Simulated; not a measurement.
# Ge2Rh2Ho, PBE: a self-consistent calculation at fixed positions

Program: an electronic-structure code (development build), plane waves with its own PAW datasets. The cell is a known structure type with other elements put in, at an estimated volume. It was generated, and needn't be a real material.

## Input

Lengths are in Å, energies in eV and positions fractional. Keys for the starting density, mixing and convergence are left out.

```yaml
crystal:
  lattice:
    - [0.0, 4.10187313, 0.0]
    - [4.10187313, 0.0, 0.0]
    - [2.05093707, 2.05093707, -4.92539414]
  atoms:
    - { symbol: Ge, position: [0.375, 0.375, 0.25], spin: 0.0 }
    - { symbol: Ge, position: [0.625, 0.625, 0.75], spin: 0.0 }
    - { symbol: Rh, position: [0.75, 0.25, 0.5], spin: 1.0 }
    - { symbol: Rh, position: [0.25, 0.75, 0.5], spin: 1.0 }
    - { symbol: Ho, position: [0.0, 0.0, 0.0], spin: 4.0 }
kpoints:
  mp_grid: { grid: [5, 5, 4], shift: [0.0, 0.0, 0.0] }
magnetization:
  spin_polarized: true
scf:
  occupations: { method: tetrahedron }
hamiltonian:
  pseudopotentials: { kind: paw }
  xc: pbe
basis:
  ecutwfc: 420
```

## Result

- Free energy: -32719.0373 eV per cell, -6543.8075 eV per atom (its zero depends on the PAW datasets)
- Valence electrons: 83
- k-points at the start of the run: 33
- Spin: collinear
- Total spin moment of the cell: about 3.6 μB

Electrons near each atom are the smooth valence density's integral over a sphere (radii in Å: Ge 1.40, Rh 1.40, Ho 1.40). The spheres may overlap, only waves up to 11 Å⁻¹ are summed, and the values aren't ionic charges. The spin moments are the program's own, from other spheres that don't overlap.

| Atom | Electrons | Spin moment, μB |
|---|---|---|
| Ge 1 | 13.61 | 0.00 |
| Ge 2 | 13.61 | 0.00 |
| Rh 3 | 16.61 | 0.01 |
| Rh 4 | 16.61 | 0.01 |
| Ho 5 | 18.94 | 3.58 |

Long-wave Fourier components of the smooth valence density, as its integral over the cell times exp(-iG·r), in electrons:

| h k l | d, Å | Re | Im |
|---|---|---|---|
| 0 0 1 | 4.925 | -11.1 | 0.00 |
| 0 1 0 | 3.787 | 0.13 | 0.00 |
| 0 1 1 | 3.787 | 0.13 | 0.00 |
| 1 0 0 | 3.787 | 0.13 | 0.00 |
| 1 0 1 | 3.787 | 0.13 | 0.00 |
| 1 1 1 | 2.901 | 11.3 | 0.00 |
| 1 -1 0 | 2.901 | 11.3 | 0.00 |
| 0 1 2 | 2.563 | 24.4 | 0.00 |
| 0 1 -1 | 2.563 | 24.4 | 0.00 |
| 1 0 2 | 2.563 | 24.4 | 0.00 |
| 1 0 -1 | 2.563 | 24.4 | 0.00 |
| 1 1 0 | 2.499 | 29.6 | 0.00 |
| 1 1 2 | 2.499 | 29.6 | 0.00 |
| 1 -1 1 | 2.499 | 29.6 | 0.00 |

This state isn't known to be the ground state. An open f shell has many self-consistent states, and a run often ends in a higher one.
